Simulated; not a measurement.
# Zn2Br2, a composed functional: a self-consistent calculation at fixed positions

Program: an electronic-structure code (development build), plane waves with its own PAW datasets. The cell is a known structure type with other elements put in, then strained and with its atoms displaced. It was generated, and needn't be a real material.

## Input

Lengths are in Å, energies in eV and positions fractional. Keys for the starting density, mixing and convergence are left out.

```yaml
crystal:
  lattice:
    - [-0.00829, 4.250294, 0.024233]
    - [4.308234, -0.00829, -0.027956]
    - [2.183327, 2.092089, -5.09777]
  atoms:
    - { symbol: Zn, position: [0.09816, 0.103884, 0.780744] }
    - { symbol: Zn, position: [0.889607, 0.889987, 0.216199] }
    - { symbol: Br, position: [0.36735, 0.354293, 0.287437] }
    - { symbol: Br, position: [0.627038, 0.633455, 0.72558] }
kpoints:
  mp_grid: { grid: [5, 5, 4], shift: [0.5, 0.0, 0.5] }
magnetization:
  spin_polarized: false
scf:
  occupations: { method: fermi_dirac }
  lower_state_search: "off"
hamiltonian:
  pseudopotentials: { kind: paw }
  xc:
    exchange: { pbe: { weight: 1.0, kappa: 0.94, mu: 0.1025 } }
    correlation: pbesol
basis:
  ecutwfc: 420
```

## Result

- Free energy: -11993.1464 eV per cell, -2998.2866 eV per atom (its zero depends on the PAW datasets)
- Energy extrapolated to zero smearing: -11993.1464 eV per cell
- Valence electrons: 38
- k-points at the start of the run: 50
- Spin: not polarised

Electrons near each atom are the smooth valence density's integral over a sphere (radii in Å: Zn 1.40, Br 1.40). The spheres may overlap, only waves up to 11 Å⁻¹ are summed, and the values aren't ionic charges.

| Atom | Electrons |
|---|---|
| Zn 1 | 11.15 |
| Zn 2 | 11.11 |
| Br 3 | 6.08 |
| Br 4 | 6.06 |

Long-wave Fourier components of the smooth valence density, as its integral over the cell times exp(-iG·r), in electrons:

| h k l | d, Å | Re | Im |
|---|---|---|---|
| 0 0 1 | 5.095 | 2.26 | 0.13 |
| 0 1 1 | 3.987 | 9.40 | 0.43 |
| 0 1 0 | 3.950 | 9.62 | 0.08 |
| 1 0 0 | 3.938 | 9.42 | 0.48 |
| 1 0 1 | 3.907 | 9.59 | 0.80 |
| 1 -1 0 | 3.031 | 22.7 | 0.20 |
| 1 1 1 | 3.020 | 22.6 | 1.22 |
| 0 1 2 | 2.684 | -3.25 | -0.46 |
| 1 0 -1 | 2.668 | -2.88 | 0.03 |
| 0 1 -1 | 2.651 | -3.03 | 0.24 |
| 1 0 2 | 2.639 | -3.47 | -0.69 |
| 1 -1 -1 | 2.625 | 2.89 | 0.02 |
| 1 1 2 | 2.599 | 1.48 | 0.23 |
| 1 1 0 | 2.597 | 3.28 | 0.19 |

This state isn't known to be the ground state.
